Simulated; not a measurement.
# Sc6Ge6Ni4, r2SCAN: a self-consistent calculation at fixed positions

Program: an electronic-structure code (development build), plane waves with its own PAW datasets. The cell is a known structure type with other elements put in, at an estimated volume. It was generated, and needn't be a real material.

## Input

Lengths are in Å, energies in eV and positions fractional. Keys for the starting density, mixing and convergence are left out.

```yaml
crystal:
  lattice:
    - [4.056487, 0.0, 0.0]
    - [2.028243, -4.938807, 0.0]
    - [0.0, 0.0, -13.173137]
  atoms:
    - { symbol: Sc, position: [0.141, 0.718, 0.75] }
    - { symbol: Sc, position: [0.859, 0.282, 0.25] }
    - { symbol: Ge, position: [0.85, 0.3, 0.75] }
    - { symbol: Ge, position: [0.15, 0.7, 0.25] }
    - { symbol: Ge, position: [0.1203, 0.7594, 0.9596] }
    - { symbol: Ge, position: [0.8797, 0.2406, 0.4596] }
    - { symbol: Ge, position: [0.8797, 0.2406, 0.0404] }
    - { symbol: Ge, position: [0.1203, 0.7594, 0.5404] }
    - { symbol: Sc, position: [0.417, 0.166, 0.8895] }
    - { symbol: Sc, position: [0.583, 0.834, 0.3895] }
    - { symbol: Sc, position: [0.583, 0.834, 0.1105] }
    - { symbol: Sc, position: [0.417, 0.166, 0.6105] }
    - { symbol: Ni, position: [0.7099, 0.5802, 0.9055] }
    - { symbol: Ni, position: [0.2901, 0.4198, 0.4055] }
    - { symbol: Ni, position: [0.2901, 0.4198, 0.0945] }
    - { symbol: Ni, position: [0.7099, 0.5802, 0.5945] }
kpoints:
  mp_grid: { grid: [5, 4, 2], shift: [0.5, 0.5, 0.0] }
magnetization:
  spin_polarized: false
scf:
  occupations: { method: fermi_dirac }
  lower_state_search: "off"
hamiltonian:
  pseudopotentials: { kind: paw }
  xc: r2scan
basis:
  ecutwfc: 500
```

## Result

- Free energy: -62055.9631 eV per cell, -3878.4977 eV per atom (its zero depends on the PAW datasets)
- Energy extrapolated to zero smearing: -62055.8356 eV per cell
- Valence electrons: 222
- k-points at the start of the run: 20
- Spin: not polarised

Electrons near each atom are the smooth valence density's integral over a sphere (radii in Å: Sc 1.40, Ge 1.40, Ni 1.38). The spheres may overlap, only waves up to 11 Å⁻¹ are summed, and the values aren't ionic charges.

| Atom | Electrons |
|---|---|
| Sc 1 | 9.45 |
| Sc 2 | 9.45 |
| Ge 3 | 13.24 |
| Ge 4 | 13.24 |
| Ge 5 | 13.35 |
| Ge 6 | 13.35 |
| Ge 7 | 13.35 |
| Ge 8 | 13.35 |
| Sc 9 | 9.49 |
| Sc 10 | 9.49 |
| Sc 11 | 9.49 |
| Sc 12 | 9.49 |
| Ni 13 | 17.94 |
| Ni 14 | 17.94 |
| Ni 15 | 17.94 |
| Ni 16 | 17.94 |

Long-wave Fourier components of the smooth valence density, as its integral over the cell times exp(-iG·r), in electrons:

| h k l | d, Å | Re | Im |
|---|---|---|---|
| 0 0 2 | 6.587 | 32.2 | 0.00 |
| 0 1 0 | 4.939 | -47.2 | 0.00 |
| 0 1 1 | 4.625 | -4.43 | 0.00 |
| 0 1 -1 | 4.625 | 4.43 | 0.00 |
| 0 1 2 | 3.951 | -4.85 | 0.00 |
| 0 1 -2 | 3.951 | -4.85 | 0.00 |
| 1 1 0 | 3.752 | 13.2 | 0.00 |
| 1 0 0 | 3.752 | 13.2 | 0.00 |
| 1 1 1 | 3.609 | 21.5 | 0.00 |
| 1 1 -1 | 3.609 | -21.5 | 0.00 |
| 1 0 1 | 3.609 | -21.5 | 0.00 |
| 1 0 -1 | 3.609 | 21.5 | 0.00 |
| 0 0 4 | 3.293 | -11.0 | 0.00 |
| 0 1 3 | 3.282 | -40.9 | 0.00 |

This state isn't known to be the ground state.
